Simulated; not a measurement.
# Er2B12, PBE: a self-consistent calculation at fixed positions

Program: an electronic-structure code (development build), plane waves with its own PAW datasets. The cell is a known structure type with other elements put in, then strained and with its atoms displaced. It was generated, and needn't be a real material.

## Input

Lengths are in Å, energies in eV and positions fractional. Keys for the starting density, mixing and convergence are left out.

```yaml
crystal:
  lattice:
    - [7.832807, 0.271361, 0.003096]
    - [0.13568, 4.125543, -0.048008]
    - [0.001548, -0.048008, 4.157557]
  atoms:
    - { symbol: Er, position: [0.230924, 0.519569, 0.535179], spin: 3.0 }
    - { symbol: Er, position: [0.73479, 0.555068, 0.50928], spin: -3.0 }
    - { symbol: B, position: [0.999375, 0.968256, 0.314657] }
    - { symbol: B, position: [0.494369, 0.968495, 0.315164] }
    - { symbol: B, position: [0.001223, 0.987933, 0.658444] }
    - { symbol: B, position: [0.514374, 0.998058, 0.6816] }
    - { symbol: B, position: [0.136042, 0.984667, 0.006402] }
    - { symbol: B, position: [0.63063, 0.001742, 0.961009] }
    - { symbol: B, position: [0.359692, 0.002593, 0.004045] }
    - { symbol: B, position: [0.842268, 0.003238, 0.982374] }
    - { symbol: B, position: [0.999685, 0.315594, 0.021481] }
    - { symbol: B, position: [0.504846, 0.315635, 0.004111] }
    - { symbol: B, position: [0.995061, 0.680063, 0.003094] }
    - { symbol: B, position: [0.487095, 0.706268, 0.001678] }
kpoints:
  mp_grid: { grid: [3, 5, 4], shift: [0.0, 0.0, 0.5] }
magnetization:
  spin_polarized: true
scf:
  occupations: { method: methfessel_paxton, width: 0.026 }
hamiltonian:
  pseudopotentials: { kind: paw }
  xc: pbe
basis:
  ecutwfc: 420
```

## Result

- Free energy: -26046.9411 eV per cell, -1860.4958 eV per atom (its zero depends on the PAW datasets)
- Energy extrapolated to zero smearing: -26046.9409 eV per cell
- Valence electrons: 80
- k-points at the start of the run: 30
- Spin: collinear
- Total spin moment of the cell: about 0.0 μB

Electrons near each atom are the smooth valence density's integral over a sphere (radii in Å: Er 1.40, B 1.15). The spheres may overlap, only waves up to 11 Å⁻¹ are summed, and the values aren't ionic charges. The spin moments are the program's own, from other spheres that don't overlap.

| Atom | Electrons | Spin moment, μB |
|---|---|---|
| Er 1 | 19.91 | 2.44 |
| Er 2 | 19.93 | -2.44 |
| B 3 | 3.81 | 0.00 |
| B 4 | 3.69 | 0.00 |
| B 5 | 3.57 | 0.00 |
| B 6 | 3.89 | 0.00 |
| B 7 | 3.67 | 0.00 |
| B 8 | 4.10 | 0.00 |
| B 9 | 3.78 | 0.00 |
| B 10 | 3.44 | 0.00 |
| B 11 | 3.54 | 0.00 |
| B 12 | 3.58 | 0.00 |
| B 13 | 3.73 | 0.00 |
| B 14 | 3.91 | 0.00 |

Long-wave Fourier components of the smooth valence density, as its integral over the cell times exp(-iG·r), in electrons:

| h k l | d, Å | Re | Im |
|---|---|---|---|
| 1 0 0 | 7.820 | 0.21 | 0.26 |
| 0 0 1 | 4.157 | -21.1 | 4.84 |
| 0 1 0 | 4.117 | -19.9 | 9.16 |
| 2 0 0 | 3.910 | -18.8 | -7.31 |
| 1 1 0 | 3.749 | -4.29 | 0.84 |
| 1 0 1 | 3.673 | 0.98 | -0.71 |
| 1 0 -1 | 3.667 | -2.65 | -0.23 |
| 1 -1 0 | 3.546 | 2.16 | 1.12 |
| 0 1 -1 | 2.960 | 28.8 | -3.32 |
| 2 1 0 | 2.936 | 30.4 | -0.20 |
| 0 1 1 | 2.892 | 27.4 | -10.1 |
| 2 0 1 | 2.851 | 30.1 | 1.80 |
| 2 0 -1 | 2.845 | 27.3 | 10.4 |
| 1 1 -1 | 2.812 | 6.13 | 0.26 |

This state isn't known to be the ground state. An open f shell has many self-consistent states, and a run often ends in a higher one.
